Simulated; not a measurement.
# Y2O2Br2, r2SCAN: a self-consistent calculation at fixed positions

Program: an electronic-structure code (development build), plane waves with its own PAW datasets. The cell is a known structure type with other elements put in, then strained and with its atoms displaced. It was generated, and needn't be a real material.

## Input

Lengths are in Å, energies in eV and positions fractional. Keys for the starting density, mixing and convergence are left out.

```yaml
crystal:
  lattice:
    - [4.19485, -0.033313, -0.078986]
    - [-0.027871, 3.538755, 0.006744]
    - [-0.170935, 0.017445, 9.174763]
  atoms:
    - { symbol: "Y", position: [0.247646, 0.264301, 0.100991] }
    - { symbol: "Y", position: [0.765787, 0.751554, 0.890979] }
    - { symbol: O, position: [0.256444, 0.746901, 0.968224] }
    - { symbol: O, position: [0.752484, 0.23949, 0.035584] }
    - { symbol: Br, position: [0.260095, 0.761541, 0.325104] }
    - { symbol: Br, position: [0.755754, 0.219303, 0.672752] }
kpoints:
  mp_grid: { grid: [4, 5, 2], shift: [0.5, 0.0, 0.0] }
magnetization:
  spin_polarized: false
scf:
  occupations: { method: fermi_dirac, width: 0.1058 }
  lower_state_search: "off"
hamiltonian:
  pseudopotentials: { kind: paw }
  xc: r2scan
basis:
  ecutwfc: 500
```

## Result

- Free energy: -14455.2575 eV per cell, -2409.2096 eV per atom (its zero depends on the PAW datasets)
- Energy extrapolated to zero smearing: -14455.2575 eV per cell
- Valence electrons: 48
- k-points at the start of the run: 20
- Spin: not polarised

Electrons near each atom are the smooth valence density's integral over a sphere (radii in Å: Y 1.40, O 0.95, Br 1.40). The spheres may overlap, only waves up to 11 Å⁻¹ are summed, and the values aren't ionic charges.

| Atom | Electrons |
|---|---|
| Y 1 | 9.26 |
| Y 2 | 9.18 |
| O 3 | 5.86 |
| O 4 | 5.83 |
| Br 5 | 6.20 |
| Br 6 | 6.22 |

Long-wave Fourier components of the smooth valence density, as its integral over the cell times exp(-iG·r), in electrons:

| h k l | d, Å | Re | Im |
|---|---|---|---|
| 0 0 1 | 9.170 | 21.1 | 0.17 |
| 0 0 2 | 4.585 | 8.07 | -0.11 |
| 1 0 0 | 4.192 | 0.57 | -0.03 |
| 1 0 -1 | 3.868 | 14.0 | -0.97 |
| 1 0 1 | 3.760 | -12.6 | 0.36 |
| 0 1 0 | 3.538 | 0.75 | 0.09 |
| 0 1 1 | 3.305 | -3.64 | 0.50 |
| 0 1 -1 | 3.297 | 2.52 | -0.75 |
| 1 0 -2 | 3.153 | 1.96 | -0.70 |
| 0 0 3 | 3.057 | 9.22 | -0.49 |
| 1 0 2 | 3.038 | -1.80 | -0.47 |
| 0 1 2 | 2.806 | -17.4 | -0.40 |
| 0 1 -2 | 2.797 | 16.6 | -0.50 |
| 1 -1 0 | 2.725 | -3.87 | 1.21 |

This state isn't known to be the ground state.
